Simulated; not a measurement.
# O6La2V2, a composed functional: a self-consistent calculation at fixed positions

Program: an electronic-structure code (development build), plane waves with its own PAW datasets. The cell is disordered. It was generated, and needn't be a real material.

## Input

Lengths are in Å, energies in eV and positions fractional. Keys for the starting density, mixing and convergence are left out.

```yaml
crystal:
  lattice:
    - [4.821337, -0.456787, 0.85702]
    - [0.055265, 5.206365, -0.267936]
    - [0.159804, -0.542883, 5.265974]
  atoms:
    - { symbol: O, position: [0.003403, 0.586386, 0.780615] }
    - { symbol: O, position: [0.501071, 0.812099, 0.834953] }
    - { symbol: O, position: [0.242645, 0.15057, 0.952354] }
    - { symbol: O, position: [0.831352, 0.436229, 0.565498] }
    - { symbol: O, position: [0.640337, 0.5469, 0.850571] }
    - { symbol: O, position: [0.765089, 0.629643, 0.251763] }
    - { symbol: La, position: [0.257896, 0.5445, 0.235371] }
    - { symbol: La, position: [0.44023, 0.110187, 0.521202] }
    - { symbol: V, position: [0.845814, 0.208006, 0.868746] }
    - { symbol: V, position: [0.979024, 0.005026, 0.246049] }
kpoints:
  mp_grid: { grid: [4, 4, 4], shift: [0.0, 0.5, 0.5] }
magnetization:
  spin_polarized: false
scf:
  occupations: { method: fermi_dirac, width: 0.0107 }
  lower_state_search: "off"
hamiltonian:
  pseudopotentials: { kind: paw }
  xc: { exchange: r2scan, correlation: pbesol }
basis:
  ecutwfc: 500
```

## Result

- Free energy: -21797.5490 eV per cell, -2179.7549 eV per atom (its zero depends on the PAW datasets)
- Energy extrapolated to zero smearing: -21797.5467 eV per cell
- Valence electrons: 84
- k-points at the start of the run: 32
- Spin: not polarised

Electrons near each atom are the smooth valence density's integral over a sphere (radii in Å: O 0.95, La 1.40, V 1.40). The spheres may overlap, only waves up to 11 Å⁻¹ are summed, and the values aren't ionic charges.

| Atom | Electrons |
|---|---|
| O 1 | 5.56 |
| O 2 | 5.52 |
| O 3 | 5.76 |
| O 4 | 5.66 |
| O 5 | 5.68 |
| O 6 | 5.62 |
| La 7 | 8.39 |
| La 8 | 8.47 |
| V 9 | 12.14 |
| V 10 | 12.34 |

Long-wave Fourier components of the smooth valence density, as its integral over the cell times exp(-iG·r), in electrons:

| h k l | d, Å | Re | Im |
|---|---|---|---|
| 0 1 0 | 5.143 | -0.87 | -6.66 |
| 0 0 1 | 5.126 | 8.11 | 3.24 |
| 1 0 0 | 4.797 | 9.72 | 9.17 |
| 1 0 1 | 3.919 | -4.41 | -7.17 |
| 0 1 -1 | 3.909 | -5.27 | 4.52 |
| 1 -1 0 | 3.619 | 1.08 | -0.65 |
| 1 1 0 | 3.406 | 2.43 | -12.7 |
| 0 1 1 | 3.404 | 7.70 | -6.85 |
| 1 -1 1 | 3.379 | 6.73 | -8.45 |
| 1 0 -1 | 3.196 | 8.91 | 6.66 |
| 1 1 1 | 2.908 | 15.8 | -10.8 |
| 1 1 -1 | 2.771 | -4.40 | 0.29 |
| 1 -1 -1 | 2.661 | 5.57 | 22.9 |
| 0 2 0 | 2.571 | 7.45 | -16.7 |

This state isn't known to be the ground state.
